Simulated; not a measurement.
# Ga2Co2Mn2, PBE: a self-consistent calculation at fixed positions

Program: an electronic-structure code (development build), plane waves with its own PAW datasets. The cell is a known structure type with other elements put in, then strained and with its atoms displaced. It was generated, and needn't be a real material.

## Input

Lengths are in Å, energies in eV and positions fractional. Keys for the starting density, mixing and convergence are left out.

```yaml
crystal:
  lattice:
    - [4.362971, 0.082873, 0.01956]
    - [-2.109716, 3.640196, 0.03586]
    - [0.0252, 0.067897, 5.603482]
  atoms:
    - { symbol: Ga, position: [0.324946, 0.634668, 0.748458] }
    - { symbol: Ga, position: [0.658788, 0.318345, 0.263422] }
    - { symbol: Co, position: [0.316326, 0.655721, 0.243504] }
    - { symbol: Co, position: [0.630144, 0.323899, 0.750283] }
    - { symbol: Mn, position: [0.019495, 0.998694, 0.008357] }
    - { symbol: Mn, position: [0.989537, 0.025646, 0.487333] }
kpoints:
  mp_grid: { grid: [5, 5, 3], shift: [0.0, 0.5, 0.0] }
magnetization:
  spin_polarized: false
scf:
  occupations: { method: fermi_dirac }
  lower_state_search: "off"
hamiltonian:
  pseudopotentials: { kind: paw }
  xc: pbe
basis:
  ecutwfc: 420
```

## Result

- Free energy: -25613.4918 eV per cell, -4268.9153 eV per atom (its zero depends on the PAW datasets)
- Energy extrapolated to zero smearing: -25613.2198 eV per cell
- Valence electrons: 90
- k-points at the start of the run: 38
- Spin: not polarised

Electrons near each atom are the smooth valence density's integral over a sphere (radii in Å: Ga 1.40, Co 1.39, Mn 1.40). The spheres may overlap, only waves up to 11 Å⁻¹ are summed, and the values aren't ionic charges.

| Atom | Electrons |
|---|---|
| Ga 1 | 12.17 |
| Ga 2 | 12.18 |
| Co 3 | 16.56 |
| Co 4 | 16.54 |
| Mn 5 | 14.18 |
| Mn 6 | 14.21 |

Long-wave Fourier components of the smooth valence density, as its integral over the cell times exp(-iG·r), in electrons:

| h k l | d, Å | Re | Im |
|---|---|---|---|
| 0 0 1 | 5.602 | -0.40 | -1.71 |
| 1 0 0 | 3.816 | -1.93 | -3.80 |
| 1 -1 0 | 3.690 | 1.61 | 0.71 |
| 0 1 0 | 3.679 | -1.68 | -4.29 |
| 1 0 1 | 3.183 | -4.94 | -7.36 |
| 1 0 -1 | 3.125 | 5.30 | 1.18 |
| 0 1 1 | 3.110 | 6.90 | 0.56 |
| 1 -1 -1 | 3.089 | -6.25 | -5.37 |
| 1 -1 1 | 3.074 | 6.97 | -0.17 |
| 0 1 -1 | 3.041 | -6.37 | 5.09 |
| 0 0 2 | 2.801 | -22.0 | 0.89 |
| 1 0 2 | 2.280 | 33.5 | 2.07 |
| 0 1 2 | 2.255 | 37.3 | 1.03 |
| 1 0 -2 | 2.237 | 37.3 | 1.73 |

This state isn't known to be the ground state.
